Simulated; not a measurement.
# Ce7Rh6, r2SCAN: a self-consistent calculation at fixed positions

Program: an electronic-structure code (development build), plane waves with its own PAW datasets. The system is an isolated atom, molecule or cluster in a periodic box.

## Input

Lengths are in Å, energies in eV and positions fractional. Keys for the starting density, mixing and convergence are left out.

```yaml
crystal:
  lattice:
    - [15.375004, 0.0, 0.0]
    - [0.0, 15.375004, 0.0]
    - [0.0, 0.0, 15.375004]
  atoms:
    - { symbol: Ce, position: [0.5, 0.5, 0.5] }
    - { symbol: Rh, position: [0.37246163, 0.558594674, 0.62836521] }
    - { symbol: Rh, position: [0.37246163, 0.558594674, 0.37163479] }
    - { symbol: Ce, position: [0.5, 0.5, 0.756730419] }
    - { symbol: Rh, position: [0.62753837, 0.558594674, 0.37163479] }
    - { symbol: Ce, position: [0.755076741, 0.5, 0.5] }
    - { symbol: Rh, position: [0.62753837, 0.558594674, 0.62836521] }
    - { symbol: Rh, position: [0.37246163, 0.66291468, 0.5] }
    - { symbol: Ce, position: [0.5, 0.5, 0.243269581] }
    - { symbol: Rh, position: [0.62753837, 0.66291468, 0.5] }
    - { symbol: Ce, position: [0.5, 0.721509354, 0.62836521] }
    - { symbol: Ce, position: [0.244923259, 0.5, 0.5] }
    - { symbol: Ce, position: [0.5, 0.721509354, 0.37163479] }
kpoints:
  mp_grid: { grid: [1, 1, 1], shift: [0.0, 0.0, 0.0] }
magnetization:
  spin_polarized: false
scf:
  occupations: { method: fermi_dirac }
hamiltonian:
  pseudopotentials: { kind: paw }
  xc: r2scan
basis:
  ecutwfc: 500
```

## Result

- Free energy: -84604.2587 eV per cell, -6508.0199 eV per atom (its zero depends on the PAW datasets)
- Energy extrapolated to zero smearing: -84603.0934 eV per cell
- Valence electrons: 186
- k-points at the start of the run: 1 (the crystal's symmetry wasn't imposed)
- Spin: not polarised

Electrons near each atom are the smooth valence density's integral over a sphere (radii in Å: Ce 1.40, Rh 1.40). The spheres may overlap, only waves up to 11 Å⁻¹ are summed, and the values aren't ionic charges.

| Atom | Electrons |
|---|---|
| Ce 1 | 9.31 |
| Rh 2 | 16.19 |
| Rh 3 | 16.19 |
| Ce 4 | 9.28 |
| Rh 5 | 16.19 |
| Ce 6 | 9.28 |
| Rh 7 | 16.19 |
| Rh 8 | 16.24 |
| Ce 9 | 9.28 |
| Rh 10 | 16.24 |
| Ce 11 | 9.29 |
| Ce 12 | 9.28 |
| Ce 13 | 9.29 |

Long-wave Fourier components of the smooth valence density, as its integral over the cell times exp(-iG·r), in electrons:

| h k l | d, Å | Re | Im |
|---|---|---|---|
| 0 0 1 | 15.375 | -129 | 0.00 |
| 0 1 0 | 15.375 | -141 | 75.5 |
| 1 0 0 | 15.375 | -126 | 0.00 |
| 0 1 1 | 10.872 | 94.2 | -59.6 |
| 0 1 -1 | 10.872 | 94.2 | -59.6 |
| 1 0 1 | 10.872 | 79.5 | 0.00 |
| 1 0 -1 | 10.872 | 79.5 | 0.00 |
| 1 1 0 | 10.872 | 91.0 | -57.5 |
| 1 -1 0 | 10.872 | 91.0 | 57.5 |
| 1 1 1 | 8.877 | -52.8 | 44.7 |
| 1 1 -1 | 8.877 | -52.8 | 44.7 |
| 1 -1 1 | 8.877 | -52.8 | -44.7 |
| 1 -1 -1 | 8.877 | -52.8 | -44.7 |
| 0 0 2 | 7.688 | 37.9 | 0.00 |

This state isn't known to be the ground state.
